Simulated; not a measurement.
# Mo4N, r2SCAN +U with spin-orbit coupling: a self-consistent calculation at fixed positions

Program: an electronic-structure code (development build), plane waves with its own PAW datasets. The cell is a crystal's, with a point defect. It was generated, and needn't be a real material.

## Input

Lengths are in Å, energies in eV and positions fractional. Keys for the starting density, mixing and convergence are left out.

```yaml
crystal:
  lattice:
    - [-0.077479, 4.031734, 0.105803]
    - [4.367869, -0.077479, -0.119078]
    - [2.258603, 1.876362, -4.051239]
  atoms:
    - { symbol: Mo, position: [0.276305, 0.264436, 0.478538], spin: 2, spin_axis: [0.04591, -0.93898, 0.34088] }
    - { symbol: Mo, position: [0.009814, 0.513433, 0.984116], spin: 2, spin_axis: [0.04591, -0.93898, 0.34088] }
    - { symbol: Mo, position: [0.505912, 0.998174, 0.012581], spin: 2, spin_axis: [0.04591, -0.93898, 0.34088] }
    - { symbol: Mo, position: [0.758915, 0.744764, 0.498262], spin: 2, spin_axis: [0.04591, -0.93898, 0.34088] }
    - { symbol: "N", position: [0.764508, 0.248015, 0.497183] }
kpoints:
  mp_grid: { grid: [5, 5, 5], shift: [0.5, 0.0, 0.0] }
magnetization:
  noncollinear: true
  spin_orbit: true
scf:
  occupations: { method: fermi_dirac }
hamiltonian:
  pseudopotentials: { kind: paw_fr }
  xc: r2scan
  hubbard:
    projectors: all-electron-ortho-atomic
    sites: [{ species: Mo, l: d, u_eff: 3.56 }]
basis:
  ecutwfc: 500
```

## Result

- Free energy: -20216.5610 eV per cell, -4043.3122 eV per atom (its zero depends on the PAW datasets)
- Energy extrapolated to zero smearing: -20216.5246 eV per cell
- Valence electrons: 61
- k-points at the start of the run: 125
- Spin: spinor wavefunctions
- Total spin moment of the cell: about (0.1, -1.7, 0.6) μB

Electrons near each atom are the smooth valence density's integral over a sphere (radii in Å: Mo 1.40, N 1.02). The spheres may overlap, only waves up to 11 Å⁻¹ are summed, and the values aren't ionic charges. The spin moments are the program's own, under a smooth weight round each atom that overlaps its neighbours', so an atom can show some of a neighbour's spin and they needn't add up to the total.

| Atom | Electrons | Spin moment (x, y, z), μB |
|---|---|---|
| Mo 1 | 13.07 | -0.07, 1.44, -0.52 |
| Mo 2 | 12.80 | 0.10, -2.00, 0.72 |
| Mo 3 | 12.78 | 0.10, -2.00, 0.72 |
| Mo 4 | 12.86 | -0.07, 1.47, -0.54 |
| N 5 | 5.31 | 0.00, 0.01, 0.00 |

Eigenvalues of the Hubbard occupation matrices (spin and orbital together):

- Mo 1 4d: 0.19 0.26 0.27 0.33 0.38 0.55 0.58 0.85 0.86 0.88
- Mo 2 4d: 0.10 0.16 0.21 0.24 0.26 0.60 0.80 0.86 0.87 0.93
- Mo 3 4d: 0.10 0.17 0.19 0.25 0.26 0.60 0.79 0.86 0.87 0.93
- Mo 4 4d: 0.18 0.23 0.26 0.31 0.45 0.58 0.60 0.84 0.87 0.89

Long-wave Fourier components of the smooth valence density, as its integral over the cell times exp(-iG·r), in electrons:

| h k l | d, Å | Re | Im |
|---|---|---|---|
| 0 0 1 | 4.036 | -3.95 | -1.32 |
| 0 1 1 | 3.926 | -0.14 | 3.07 |
| 0 1 0 | 3.753 | -1.09 | -2.86 |
| 1 0 0 | 3.676 | -0.69 | 3.61 |
| 1 0 1 | 3.533 | -0.35 | -2.26 |
| 1 -1 0 | 3.011 | -3.32 | -0.73 |
| 1 1 1 | 2.908 | -3.21 | 0.33 |
| 1 -1 -1 | 2.504 | -21.8 | 1.86 |
| 1 1 2 | 2.360 | -20.0 | 0.55 |
| 1 1 0 | 2.359 | -19.9 | 2.34 |
| 0 1 2 | 2.347 | 0.81 | -4.04 |
| 1 -1 1 | 2.332 | -19.6 | -0.10 |
| 1 0 -1 | 2.290 | 0.91 | -3.87 |
| 0 1 -1 | 2.237 | 1.35 | 3.76 |

This state isn't known to be the ground state.
